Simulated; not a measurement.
# Hf2Zn3Be, a composed functional: a self-consistent calculation at fixed positions

Program: an electronic-structure code (development build), plane waves with its own PAW datasets. The cell is a crystal's, with a point defect. It was generated, and needn't be a real material.

## Input

Lengths are in Å, energies in eV and positions fractional. Keys for the starting density, mixing and convergence are left out.

```yaml
crystal:
  lattice:
    - [-0.00204, 3.536099, 3.534126]
    - [3.534291, -0.000317, 3.532403]
    - [3.533606, 3.533692, 0.000368]
  atoms:
    - { symbol: Hf, position: [0.969387, 0.033068, 0.042042] }
    - { symbol: Hf, position: [0.180551, 0.281731, 0.226673] }
    - { symbol: Zn, position: [0.703067, 0.598659, 0.596828] }
    - { symbol: Be, position: [0.082922, 0.622571, 0.661988] }
    - { symbol: Zn, position: [0.596378, 0.655132, 0.114662] }
    - { symbol: Zn, position: [0.633162, 0.101194, 0.602287] }
kpoints:
  mp_grid: { grid: [3, 3, 3], shift: [0, 0, 0] }
magnetization:
  spin_polarized: false
scf:
  occupations: { method: gaussian, width: 0.0404 }
hamiltonian:
  pseudopotentials: { kind: paw }
  xc:
    exchange: pbe
    correlation: pbe
    exx: { coeff: 0.189, omega: 0.333 }
basis:
  ecutwfc: 420
```

## Result

The hybrid ran on the mesh above. Its free energy and density were then corrected to a 5×5×5 mesh, by adding the change that a PBE run showed between the two meshes.

- Free energy: -41491.6014 eV per cell, -6915.2669 eV per atom (its zero depends on the PAW datasets)
- Valence electrons: 90
- k-points at the start of the run: 14
- Spin: not polarised

Electrons near each atom are the smooth valence density's integral over a sphere (radii in Å: Hf 1.40, Zn 1.40, Be 1.31). The spheres may overlap, only waves up to 11 Å⁻¹ are summed, and the values aren't ionic charges.

| Atom | Electrons |
|---|---|
| Hf 1 | 24.19 |
| Hf 2 | 24.15 |
| Zn 3 | 11.88 |
| Be 4 | 2.12 |
| Zn 5 | 11.79 |
| Zn 6 | 11.83 |

Long-wave Fourier components of the smooth valence density, as its integral over the cell times exp(-iG·r), in electrons:

| h k l | d, Å | Re | Im |
|---|---|---|---|
| 1 0 0 | 4.083 | 12.4 | 6.97 |
| 0 1 0 | 4.081 | 9.64 | -15.6 |
| 1 1 1 | 4.080 | 7.57 | 2.70 |
| 0 0 1 | 4.080 | 13.8 | -19.8 |
| 1 0 1 | 3.535 | -1.13 | -20.1 |
| 0 1 1 | 3.535 | -0.66 | 0.71 |
| 1 1 0 | 3.533 | -3.66 | -12.7 |
| 1 -1 0 | 2.501 | 31.3 | 14.4 |
| 2 1 1 | 2.500 | 33.7 | 17.3 |
| 1 0 -1 | 2.499 | 33.5 | 3.79 |
| 1 1 2 | 2.499 | 18.1 | 1.44 |
| 1 2 1 | 2.498 | 21.4 | -8.32 |
| 0 1 -1 | 2.498 | 22.2 | -2.41 |
| 2 0 1 | 2.132 | 10.8 | 7.06 |

This state isn't known to be the ground state.
